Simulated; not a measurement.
# HoPt, r2SCAN: a self-consistent calculation at fixed positions

Program: an electronic-structure code (development build), plane waves with its own PAW datasets. The cell is a known structure type with other elements put in, then strained and with its atoms displaced. It was generated, and needn't be a real material.

## Input

Lengths are in Å, energies in eV and positions fractional. Keys for the starting density, mixing and convergence are left out.

```yaml
crystal:
  lattice:
    - [3.49878, -0.04215, 0.012912]
    - [-0.04215, 3.436117, 0.004942]
    - [0.012912, 0.004942, 3.539353]
  atoms:
    - { symbol: Ho, position: [0.972739, 0.937214, 0.969639] }
    - { symbol: Pt, position: [0.546667, 0.468691, 0.492541] }
kpoints:
  mp_grid: { grid: [5, 5, 5], shift: [0.0, 0.0, 0.5] }
magnetization:
  spin_polarized: false
scf:
  occupations: { method: fermi_dirac }
  lower_state_search: standard
hamiltonian:
  pseudopotentials: { kind: paw }
  xc: r2scan
basis:
  ecutwfc: 500
```

## Result

- Free energy: -23867.0006 eV per cell, -11933.5003 eV per atom (its zero depends on the PAW datasets)
- Energy extrapolated to zero smearing: -23866.8042 eV per cell
- Valence electrons: 39
- k-points at the start of the run: 63
- Spin: not polarised

Electrons near each atom are the smooth valence density's integral over a sphere (radii in Å: Ho 1.40, Pt 1.40). The spheres may overlap, only waves up to 11 Å⁻¹ are summed, and the values aren't ionic charges.

| Atom | Electrons |
|---|---|
| Ho 1 | 19.01 |
| Pt 2 | 17.05 |

Long-wave Fourier components of the smooth valence density, as its integral over the cell times exp(-iG·r), in electrons:

| h k l | d, Å | Re | Im |
|---|---|---|---|
| 0 0 1 | 3.539 | 2.23 | 2.27 |
| 1 0 0 | 3.498 | 2.80 | 6.18 |
| 0 1 0 | 3.435 | 1.57 | 3.29 |
| 1 0 1 | 2.497 | 19.6 | 1.98 |
| 1 -1 0 | 2.481 | 19.2 | -6.77 |
| 1 0 -1 | 2.479 | 20.0 | -3.18 |
| 0 1 1 | 2.469 | 18.2 | 8.54 |
| 0 1 -1 | 2.461 | 20.0 | 3.65 |
| 1 1 0 | 2.422 | 18.2 | 5.29 |
| 1 -1 1 | 2.035 | 3.75 | 2.47 |
| 1 -1 -1 | 2.029 | 3.22 | -0.55 |
| 1 1 1 | 2.005 | 0.57 | 6.81 |
| 1 1 -1 | 1.992 | 2.54 | 4.33 |
| 0 0 2 | 1.770 | 12.4 | 3.41 |

This state isn't known to be the ground state.
